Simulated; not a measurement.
# Na4Ag2Sb2, r2SCAN: a self-consistent calculation at fixed positions

Program: an electronic-structure code (development build), plane waves with its own PAW datasets. The cell is a known structure type with other elements put in, at an estimated volume. It was generated, and needn't be a real material.

## Input

Lengths are in Å, energies in eV and positions fractional. Keys for the starting density, mixing and convergence are left out.

```yaml
crystal:
  lattice:
    - [4.503778, 3.771082, 0.0]
    - [4.503778, -3.771082, 0.0]
    - [0.0, 0.0, -5.728355]
  atoms:
    - { symbol: Na, position: [0.683, 0.963, 0.722] }
    - { symbol: Na, position: [0.317, 0.037, 0.222] }
    - { symbol: Na, position: [0.963, 0.683, 0.278] }
    - { symbol: Na, position: [0.037, 0.317, 0.778] }
    - { symbol: Ag, position: [0.5052, 0.5052, 0.0] }
    - { symbol: Ag, position: [0.4948, 0.4948, 0.5] }
    - { symbol: Sb, position: [0.2158, 0.7842, 0.75] }
    - { symbol: Sb, position: [0.7842, 0.2158, 0.25] }
kpoints:
  mp_grid: { grid: [3, 3, 3], shift: [0.0, 0.0, 0.0] }
magnetization:
  spin_polarized: false
scf:
  occupations: { method: gaussian, width: 0.0665 }
  lower_state_search: "off"
hamiltonian:
  pseudopotentials: { kind: paw }
  xc: r2scan
basis:
  ecutwfc: 500
```

## Result

- Free energy: -34163.7922 eV per cell, -4270.4740 eV per atom (its zero depends on the PAW datasets)
- Energy extrapolated to zero smearing: -34163.7922 eV per cell
- Valence electrons: 104
- k-points at the start of the run: 8
- Spin: not polarised

Electrons near each atom are the smooth valence density's integral over a sphere (radii in Å: Na 1.40, Ag 1.40, Sb 1.40). The spheres may overlap, only waves up to 11 Å⁻¹ are summed, and the values aren't ionic charges.

| Atom | Electrons |
|---|---|
| Na 1 | 8.27 |
| Na 2 | 8.27 |
| Na 3 | 8.27 |
| Na 4 | 8.27 |
| Ag 5 | 18.21 |
| Ag 6 | 18.21 |
| Sb 7 | 13.32 |
| Sb 8 | 13.32 |

Long-wave Fourier components of the smooth valence density, as the integral over the cell of the density times exp(-iG·r), in electrons:

| h k l | d, Å | Re | Im |
|---|---|---|---|
| 0 1 0 | 5.783 | -19.1 | 0.00 |
| 1 0 0 | 5.783 | -19.1 | 0.00 |
| 1 1 0 | 4.504 | 36.2 | 0.00 |
| 0 1 1 | 4.070 | -11.8 | -1.96 |
| 0 1 -1 | 4.070 | 11.8 | -1.96 |
| 1 0 1 | 4.070 | 11.8 | -1.96 |
| 1 0 -1 | 4.070 | -11.8 | -1.96 |
| 1 -1 0 | 3.771 | 4.28 | 0.00 |
| 1 1 1 | 3.541 | 0.00 | -5.76 |
| 1 1 -1 | 3.541 | 0.00 | -5.76 |
| 1 -1 1 | 3.150 | -18.4 | 0.00 |
| 1 -1 -1 | 3.150 | 18.4 | 0.00 |
| 0 2 0 | 2.891 | 12.0 | 0.00 |
| 2 0 0 | 2.891 | 12.0 | 0.00 |

This state isn't known to be the ground state.
